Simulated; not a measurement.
# Si4Re4Nd2, PBE: a self-consistent calculation at fixed positions

Program: an electronic-structure code (development build), plane waves with its own PAW datasets. The cell is a known structure type with other elements put in, then strained and with its atoms displaced. It was generated, and needn't be a real material.

## Input

Lengths are in Å, energies in eV and positions fractional. Keys for the starting density, mixing and convergence are left out.

```yaml
crystal:
  lattice:
    - [0.027712, 4.053447, 0.019215]
    - [4.094416, 0.028318, -0.008741]
    - [2.082771, 1.99212, -10.337128]
  atoms:
    - { symbol: Si, position: [0.600936, 0.400017, 0.292566] }
    - { symbol: Si, position: [0.395397, 0.572691, 0.726863] }
    - { symbol: Re, position: [0.940061, 0.731308, 0.603105] }
    - { symbol: Re, position: [0.004773, 0.255253, 0.437493] }
    - { symbol: Re, position: [0.465094, 0.190923, 0.564397] }
    - { symbol: Re, position: [0.541241, 0.737622, 0.439905] }
    - { symbol: Nd, position: [0.15469, 0.845345, 0.179432] }
    - { symbol: Nd, position: [0.905206, 0.03115, 0.851807] }
    - { symbol: Si, position: [0.751714, 0.41765, 0.088306] }
    - { symbol: Si, position: [0.302413, 0.555003, 0.907395] }
kpoints:
  mp_grid: { grid: [5, 5, 2], shift: [0.5, 0.0, 0.0] }
magnetization:
  spin_polarized: false
scf:
  occupations: { method: fermi_dirac }
  lower_state_search: "off"
hamiltonian:
  pseudopotentials: { kind: paw }
  xc: pbe
basis:
  ecutwfc: 420
```

## Result

- Free energy: -60673.6417 eV per cell, -6067.3642 eV per atom (its zero depends on the PAW datasets)
- Energy extrapolated to zero smearing: -60673.1054 eV per cell
- Valence electrons: 104
- k-points at the start of the run: 26
- Spin: not polarised

Electrons near each atom are the smooth valence density's integral over a sphere (radii in Å: Si 1.40, Re 1.40, Nd 1.40). The spheres may overlap, only waves up to 11 Å⁻¹ are summed, and the values aren't ionic charges.

| Atom | Electrons |
|---|---|
| Si 1 | 4.21 |
| Si 2 | 4.36 |
| Re 3 | 14.09 |
| Re 4 | 14.27 |
| Re 5 | 14.47 |
| Re 6 | 14.31 |
| Nd 7 | 11.63 |
| Nd 8 | 11.70 |
| Si 9 | 3.54 |
| Si 10 | 3.90 |

Long-wave Fourier components of the smooth valence density, as its integral over the cell times exp(-iG·r), in electrons:

| h k l | d, Å | Re | Im |
|---|---|---|---|
| 0 0 1 | 10.342 | -32.7 | 2.35 |
| 0 0 2 | 5.171 | 16.6 | -0.93 |
| 0 1 1 | 4.019 | 5.99 | 6.04 |
| 0 1 0 | 4.013 | 8.05 | 5.74 |
| 1 0 0 | 3.985 | 8.40 | 1.71 |
| 1 0 1 | 3.970 | 1.38 | -0.84 |
| 0 1 2 | 3.527 | 6.55 | -5.77 |
| 0 1 -1 | 3.514 | 0.96 | -0.61 |
| 1 0 -1 | 3.509 | 13.3 | -5.49 |
| 1 0 2 | 3.480 | -13.1 | 4.77 |
| 0 0 3 | 3.447 | -21.0 | 4.47 |
| 0 1 3 | 2.916 | -12.3 | 6.91 |
| 1 0 -2 | 2.909 | -0.14 | 2.83 |
| 0 1 -2 | 2.904 | -9.08 | -6.82 |

This state isn't known to be the ground state.
